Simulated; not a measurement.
# Pt2Si2Ho, r2SCAN: a self-consistent calculation at fixed positions

Program: an electronic-structure code (development build), plane waves with its own PAW datasets. The cell is a known structure type with other elements put in, then strained and with its atoms displaced. It was generated, and needn't be a real material.

## Input

Lengths are in Å, energies in eV and positions fractional. Keys for the starting density, mixing and convergence are left out.

```yaml
crystal:
  lattice:
    - [-0.004352, 4.071698, -0.000398]
    - [4.077812, -0.004352, -0.015815]
    - [2.055654, 2.03415, -4.87191]
  atoms:
    - { symbol: Pt, position: [0.75669, 0.234464, 0.492115] }
    - { symbol: Pt, position: [0.244117, 0.72467, 0.497894] }
    - { symbol: Si, position: [0.376681, 0.356665, 0.270283] }
    - { symbol: Si, position: [0.631965, 0.613952, 0.728438] }
    - { symbol: Ho, position: [0.058071, 0.000335, 0.976819] }
kpoints:
  mp_grid: { grid: [5, 5, 4], shift: [0.0, 0.0, 0.0] }
magnetization:
  spin_polarized: false
scf:
  occupations: { method: tetrahedron }
hamiltonian:
  pseudopotentials: { kind: paw }
  xc: r2scan
basis:
  ecutwfc: 500
```

## Result

- Free energy: -37683.7755 eV per cell, -7536.7551 eV per atom (its zero depends on the PAW datasets)
- Valence electrons: 65
- k-points at the start of the run: 51
- Spin: not polarised

Electrons near each atom are the smooth valence density's integral over a sphere (radii in Å: Pt 1.40, Si 1.40, Ho 1.40). The spheres may overlap, only waves up to 11 Å⁻¹ are summed, and the values aren't ionic charges.

| Atom | Electrons |
|---|---|
| Pt 1 | 17.59 |
| Pt 2 | 17.60 |
| Si 3 | 4.26 |
| Si 4 | 4.19 |
| Ho 5 | 18.95 |

Long-wave Fourier components of the smooth valence density, as its integral over the cell times exp(-iG·r), in electrons:

| h k l | d, Å | Re | Im |
|---|---|---|---|
| 0 0 1 | 4.864 | -12.9 | 1.59 |
| 0 1 1 | 3.771 | 13.4 | 2.05 |
| 1 0 1 | 3.756 | 12.3 | -3.38 |
| 1 0 0 | 3.756 | 13.0 | -5.50 |
| 0 1 0 | 3.750 | 12.2 | -0.37 |
| 1 -1 0 | 2.884 | -6.66 | -2.16 |
| 1 1 1 | 2.878 | -6.01 | -6.08 |
| 0 1 2 | 2.548 | 12.6 | 3.53 |
| 1 0 2 | 2.537 | 12.9 | -0.90 |
| 1 0 -1 | 2.536 | 10.3 | -5.83 |
| 0 1 -1 | 2.528 | 13.6 | -1.59 |
| 1 -1 -1 | 2.487 | 27.6 | -8.55 |
| 1 1 2 | 2.483 | 28.8 | 2.45 |
| 1 -1 1 | 2.475 | 28.8 | -4.24 |

This state isn't known to be the ground state.
